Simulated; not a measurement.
# N6Mg6B2, RPBE: a self-consistent calculation at fixed positions

Program: an electronic-structure code (development build), plane waves with its own PAW datasets. The cell is a slab in vacuum. It was generated, and needn't be a real material.

## Input

Lengths are in Å, energies in eV and positions fractional. Keys for the starting density, mixing and convergence are left out.

```yaml
crystal:
  lattice:
    - [15.887968, 0.0, 0.0]
    - [-0.030362, 3.528633, 0.0]
    - [0.0, 0.0, 19.13626058]
  atoms:
    - { symbol: "N", position: [0.248725, 0.909679, 0.55581709] }
    - { symbol: "N", position: [0.750653, 0.407905, 0.49615727] }
    - { symbol: "N", position: [0.082102, 0.903631, 0.44810574] }
    - { symbol: "N", position: [0.582245, 0.902613, 0.44723131] }
    - { symbol: "N", position: [0.411711, 0.912142, 0.44826985] }
    - { symbol: "N", position: [0.922644, 0.930076, 0.44722741] }
    - { symbol: Mg, position: [0.123169, 0.922001, 0.54997817] }
    - { symbol: Mg, position: [0.619904, 0.388343, 0.49991912] }
    - { symbol: Mg, position: [0.377558, 0.894817, 0.5518419] }
    - { symbol: Mg, position: [0.877542, 0.427638, 0.4995917] }
    - { symbol: Mg, position: [0.248365, 0.911609, 0.44418292] }
    - { symbol: Mg, position: [0.750018, 0.90431, 0.44722272] }
    - { symbol: B, position: [0.996637, 0.923858, 0.44504484] }
    - { symbol: B, position: [0.502203, 0.934589, 0.44669681] }
kpoints:
  mp_grid: { grid: [2, 5, 1], shift: [0.0, 0.0, 0.0] }
magnetization:
  spin_polarized: false
scf:
  occupations: { method: fermi_dirac, width: 0.0219 }
  lower_state_search: "off"
hamiltonian:
  pseudopotentials: { kind: paw }
  xc: rpbe
efield:
  axis: 3
  dipole_correction: true
  amplitude: -0.096
basis:
  ecutwfc: 420
```

## Result

- Free energy: -14185.3182 eV per cell, -1013.2370 eV per atom (its zero depends on the PAW datasets)
- Energy extrapolated to zero smearing: -14185.3129 eV per cell
- Valence electrons: 96
- k-points at the start of the run: 6
- Spin: not polarised

Electrons near each atom are the smooth valence density's integral over a sphere (radii in Å: N 1.02, Mg 1.40, B 1.15). The spheres may overlap, only waves up to 11 Å⁻¹ are summed, and the values aren't ionic charges.

| Atom | Electrons |
|---|---|
| N 1 | 4.62 |
| N 2 | 4.86 |
| N 3 | 4.95 |
| N 4 | 5.18 |
| N 5 | 4.85 |
| N 6 | 5.32 |
| Mg 7 | 9.17 |
| Mg 8 | 9.22 |
| Mg 9 | 9.11 |
| Mg 10 | 9.22 |
| Mg 11 | 8.74 |
| Mg 12 | 9.30 |
| B 13 | 4.94 |
| B 14 | 4.26 |

Long-wave Fourier components of the smooth valence density, as its integral over the cell times exp(-iG·r), in electrons:

| h k l | d, Å | Re | Im |
|---|---|---|---|
| 0 0 1 | 19.136 | -91.0 | -7.27 |
| 1 0 0 | 15.887 | 0.20 | -0.36 |
| 1 0 1 | 12.224 | 5.74 | -0.93 |
| 1 0 -1 | 12.224 | -6.13 | -0.52 |
| 0 0 2 | 9.568 | 77.4 | 13.3 |
| 1 0 2 | 8.197 | -10.7 | 4.05 |
| 1 0 -2 | 8.197 | 11.1 | 3.32 |
| 2 0 0 | 7.944 | -11.8 | -0.16 |
| 2 0 1 | 7.337 | 11.2 | -0.49 |
| 2 0 -1 | 7.337 | 11.4 | 0.84 |
| 0 0 3 | 6.379 | -57.8 | -17.1 |
| 2 0 2 | 6.112 | -9.69 | 0.76 |
| 2 0 -2 | 6.112 | -9.99 | -1.20 |
| 1 0 3 | 5.920 | 14.1 | -8.26 |

This state isn't known to be the ground state.
